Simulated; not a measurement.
# Si6Rb2Hf2Ag2, a composed functional: a self-consistent calculation at fixed positions

Program: an electronic-structure code (development build), plane waves with its own PAW datasets. The cell is a known structure type with other elements put in, then strained and with its atoms displaced. It was generated, and needn't be a real material.

## Input

Lengths are in Å, energies in eV and positions fractional. Keys for the starting density, mixing and convergence are left out.

```yaml
crystal:
  lattice:
    - [7.728283, 0.064613, -0.064245]
    - [0.030282, 3.958259, -0.051093]
    - [-3.491329, -0.151152, 9.513066]
  atoms:
    - { symbol: Si, position: [0.081644, 0.709592, 0.861071] }
    - { symbol: Si, position: [0.91915, 0.259587, 0.106048] }
    - { symbol: Rb, position: [0.745812, 0.189842, 0.718408] }
    - { symbol: Rb, position: [0.224195, 0.738381, 0.277576] }
    - { symbol: Si, position: [0.474273, 0.275579, 0.148664] }
    - { symbol: Si, position: [0.521967, 0.792357, 0.839147] }
    - { symbol: Hf, position: [0.69594, 0.799787, 0.165585] }
    - { symbol: Hf, position: [0.303857, 0.257385, 0.79703] }
    - { symbol: Si, position: [0.706147, 0.799783, 0.430092] }
    - { symbol: Si, position: [0.235775, 0.330359, 0.52266] }
    - { symbol: Ag, position: [0.052749, 0.784632, 0.581907] }
    - { symbol: Ag, position: [0.915312, 0.262715, 0.437005] }
kpoints:
  mp_grid: { grid: [3, 5, 2], shift: [0.5, 0.0, 0.5] }
magnetization:
  spin_polarized: false
scf:
  occupations: { method: fermi_dirac }
  lower_state_search: "off"
hamiltonian:
  pseudopotentials: { kind: paw }
  xc: { exchange: { pbe: 0.71, slater: 0.29 }, correlation: vwn5 }
basis:
  ecutwfc: 420
```

## Result

- Free energy: -56962.9778 eV per cell, -4746.9148 eV per atom (its zero depends on the PAW datasets)
- Energy extrapolated to zero smearing: -56962.8289 eV per cell
- Valence electrons: 132
- k-points at the start of the run: 15
- Spin: not polarised

Electrons near each atom are the smooth valence density's integral over a sphere (radii in Å: Si 1.40, Rb 1.40, Hf 1.40, Ag 1.40). The spheres may overlap, only waves up to 11 Å⁻¹ are summed, and the values aren't ionic charges.

| Atom | Electrons |
|---|---|
| Si 1 | 3.00 |
| Si 2 | 2.97 |
| Rb 3 | 7.56 |
| Rb 4 | 7.57 |
| Si 5 | 3.17 |
| Si 6 | 3.31 |
| Hf 7 | 24.05 |
| Hf 8 | 24.11 |
| Si 9 | 3.29 |
| Si 10 | 3.40 |
| Ag 11 | 18.44 |
| Ag 12 | 18.49 |

Long-wave Fourier components of the smooth valence density, as its integral over the cell times exp(-iG·r), in electrons:

| h k l | d, Å | Re | Im |
|---|---|---|---|
| 0 0 1 | 9.481 | -13.4 | 3.90 |
| 1 0 0 | 7.233 | 15.4 | 3.06 |
| 1 0 -1 | 7.076 | -69.4 | 1.04 |
| 1 0 1 | 4.968 | 1.99 | 2.51 |
| 1 0 -2 | 4.818 | 5.08 | 10.6 |
| 0 0 2 | 4.741 | -18.8 | -8.40 |
| 0 1 0 | 3.957 | 8.25 | -0.86 |
| 2 0 -1 | 3.862 | -8.14 | -6.71 |
| 0 1 -1 | 3.685 | -27.2 | 6.29 |
| 0 1 1 | 3.619 | 28.8 | 2.51 |
| 2 0 0 | 3.616 | -20.1 | 0.58 |
| 2 0 -2 | 3.538 | 64.4 | 1.85 |
| 1 1 -1 | 3.491 | -6.74 | 1.50 |
| 1 1 0 | 3.480 | -16.5 | 10.0 |

This state isn't known to be the ground state.
